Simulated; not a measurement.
# Ru3UB2, LDA +U with spin-orbit coupling: a self-consistent calculation at fixed positions

Program: an electronic-structure code (development build), plane waves with its own PAW datasets. The cell is a known structure type with other elements put in, at an estimated volume. It was generated, and needn't be a real material.

## Input

Lengths are in Å, energies in eV and positions fractional. Keys for the starting density, mixing and convergence are left out.

```yaml
crystal:
  lattice:
    - [2.690502, 4.660086, 0.0]
    - [-2.690502, 4.660086, 0.0]
    - [0.0, 0.0, 3.188112]
  atoms:
    - { symbol: Ru, position: [0.5, 0.5, 0.5] }
    - { symbol: Ru, position: [0.5, 0.0, 0.5] }
    - { symbol: Ru, position: [0.0, 0.5, 0.5] }
    - { symbol: U, position: [0.0, 0.0, 0.0] }
    - { symbol: B, position: [0.3333, 0.3334, 0.0] }
    - { symbol: B, position: [0.6666, 0.6667, 0.0] }
kpoints:
  mp_grid: { grid: [4, 4, 6], shift: [0.0, 0.0, 0.0] }
magnetization:
  noncollinear: true
  spin_orbit: true
scf:
  occupations: { method: fermi_dirac }
hamiltonian:
  pseudopotentials: { kind: paw_fr }
  xc: lda
  hubbard:
    projectors: all-electron-ortho-atomic
    sites: [{ species: U, l: f, u_eff: 4.83 }]
    double_counting: amf
basis:
  ecutwfc: 420
```

## Result

- Free energy: -31377.7557 eV per cell, -5229.6259 eV per atom (its zero depends on the PAW datasets)
- Energy extrapolated to zero smearing: -31377.6765 eV per cell
- Valence electrons: 68
- k-points at the start of the run: 28
- Spin: spinor wavefunctions, with every site's spin moment under 0.01 μB

Electrons near each atom are the smooth valence density's integral over a sphere (radii in Å: Ru 1.40, U 1.40, B 1.15). The spheres may overlap, only waves up to 11 Å⁻¹ are summed, and the values aren't ionic charges.

| Atom | Electrons |
|---|---|
| Ru 1 | 15.56 |
| Ru 2 | 15.55 |
| Ru 3 | 15.55 |
| U 4 | 10.93 |
| B 5 | 3.06 |
| B 6 | 3.06 |

Eigenvalues of the Hubbard occupation matrices (spin and orbital together):

- U 4 5f: 0.03 0.03 0.04 0.04 0.04 0.04 0.07 0.07 0.10 0.10 0.14 0.14 0.97 0.97

Long-wave Fourier components of the smooth valence density, as the integral over the cell of the density times exp(-iG·r), in electrons:

| h k l | d, Å | Re | Im |
|---|---|---|---|
| 0 1 0 | 4.660 | -5.75 | 0.00 |
| 1 0 0 | 4.660 | -5.75 | 0.00 |
| 1 1 0 | 4.660 | -5.74 | 0.00 |
| 0 0 1 | 3.188 | -21.6 | 0.00 |
| 1 -1 0 | 2.691 | -2.04 | 0.00 |
| 1 2 0 | 2.691 | -2.04 | 0.00 |
| 2 1 0 | 2.691 | -2.04 | 0.00 |
| 0 1 1 | 2.631 | 11.6 | 0.00 |
| 0 1 -1 | 2.631 | 11.6 | 0.00 |
| 1 0 1 | 2.631 | 11.6 | 0.00 |
| 1 0 -1 | 2.631 | 11.6 | 0.00 |
| 1 1 1 | 2.631 | 11.6 | 0.00 |
| 1 1 -1 | 2.631 | 11.6 | 0.00 |
| 0 2 0 | 2.330 | 24.1 | 0.00 |

A later search on this cell and these settings reached a state 57 meV per atom lower, so the state above isn't the ground state. An open f shell has many self-consistent states, and a run often ends in a higher one.
